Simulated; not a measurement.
# Cu4O4H4Br4, a composed functional: a self-consistent calculation at fixed positions

Program: an electronic-structure code (development build), plane waves with its own PAW datasets. The cell is a known structure type with other elements put in, at an estimated volume. It was generated, and needn't be a real material.

## Input

Lengths are in Å, energies in eV and positions fractional. Keys for the starting density, mixing and convergence are left out.

```yaml
crystal:
  lattice:
    - [5.661239, 0.0, 0.0]
    - [0.0, 6.798583, 0.0]
    - [-2.627049, 0.0, 5.664663]
  atoms:
    - { symbol: Cu, position: [0.25375, 0.11786, 0.96807] }
    - { symbol: Cu, position: [0.24625, 0.61786, 0.03193] }
    - { symbol: Cu, position: [0.74625, 0.88214, 0.03193] }
    - { symbol: Cu, position: [0.75375, 0.38214, 0.96807] }
    - { symbol: O, position: [0.1508, 0.3525, 0.1189] }
    - { symbol: O, position: [0.3492, 0.8525, 0.8811] }
    - { symbol: O, position: [0.8492, 0.6475, 0.8811] }
    - { symbol: O, position: [0.6508, 0.1475, 0.1189] }
    - { symbol: H, position: [0.22393, 0.349412, 0.2932] }
    - { symbol: H, position: [0.27607, 0.849412, 0.7068] }
    - { symbol: H, position: [0.77607, 0.650588, 0.7068] }
    - { symbol: H, position: [0.72393, 0.150588, 0.2932] }
    - { symbol: Br, position: [0.3218, 0.409, 0.6886] }
    - { symbol: Br, position: [0.1782, 0.909, 0.3114] }
    - { symbol: Br, position: [0.6782, 0.591, 0.3114] }
    - { symbol: Br, position: [0.8218, 0.091, 0.6886] }
kpoints:
  mp_grid: { grid: [4, 3, 3], shift: [0.0, 0.5, 0.5] }
magnetization:
  spin_polarized: false
scf:
  occupations: { method: fermi_dirac }
  lower_state_search: "off"
hamiltonian:
  pseudopotentials: { kind: paw }
  xc: { exchange: pbe, correlation: vwn5 }
basis:
  ecutwfc: 420
```

## Result

- Free energy: -40288.9908 eV per cell, -2518.0619 eV per atom (its zero depends on the PAW datasets)
- Energy extrapolated to zero smearing: -40288.8363 eV per cell
- Valence electrons: 132
- k-points at the start of the run: 14
- Spin: not polarised

Electrons near each atom are the smooth valence density's integral over a sphere (radii in Å: Cu 1.40, O 0.95, H 0.66, Br 1.40). The spheres may overlap, only waves up to 11 Å⁻¹ are summed, and the values aren't ionic charges.

| Atom | Electrons |
|---|---|
| Cu 1 | 18.64 |
| Cu 2 | 18.64 |
| Cu 3 | 18.64 |
| Cu 4 | 18.64 |
| O 5 | 5.84 |
| O 6 | 5.84 |
| O 7 | 5.84 |
| O 8 | 5.84 |
| H 9 | 1.00 |
| H 10 | 1.00 |
| H 11 | 1.00 |
| H 12 | 1.00 |
| Br 13 | 6.17 |
| Br 14 | 6.17 |
| Br 15 | 6.17 |
| Br 16 | 6.17 |

Long-wave Fourier components of the smooth valence density, as its integral over the cell times exp(-iG·r), in electrons:

| h k l | d, Å | Re | Im |
|---|---|---|---|
| 0 0 1 | 5.665 | 75.2 | 0.00 |
| 0 1 1 | 4.352 | 4.59 | 0.00 |
| 0 1 -1 | 4.352 | -4.59 | 0.00 |
| 1 1 0 | 4.098 | -2.06 | 0.00 |
| 1 -1 0 | 4.098 | -2.06 | 0.00 |
| 1 1 -1 | 4.023 | -14.3 | 0.00 |
| 1 -1 -1 | 4.023 | -14.3 | 0.00 |
| 0 2 0 | 3.399 | 5.23 | 0.00 |
| 0 2 1 | 2.915 | -0.05 | 0.00 |
| 0 2 -1 | 2.915 | -0.05 | 0.00 |
| 1 1 1 | 2.891 | 0.81 | 0.00 |
| 1 -1 1 | 2.891 | 0.81 | 0.00 |
| 1 2 0 | 2.835 | -32.7 | 0.00 |
| 1 -2 0 | 2.835 | 32.7 | 0.00 |

This state isn't known to be the ground state.
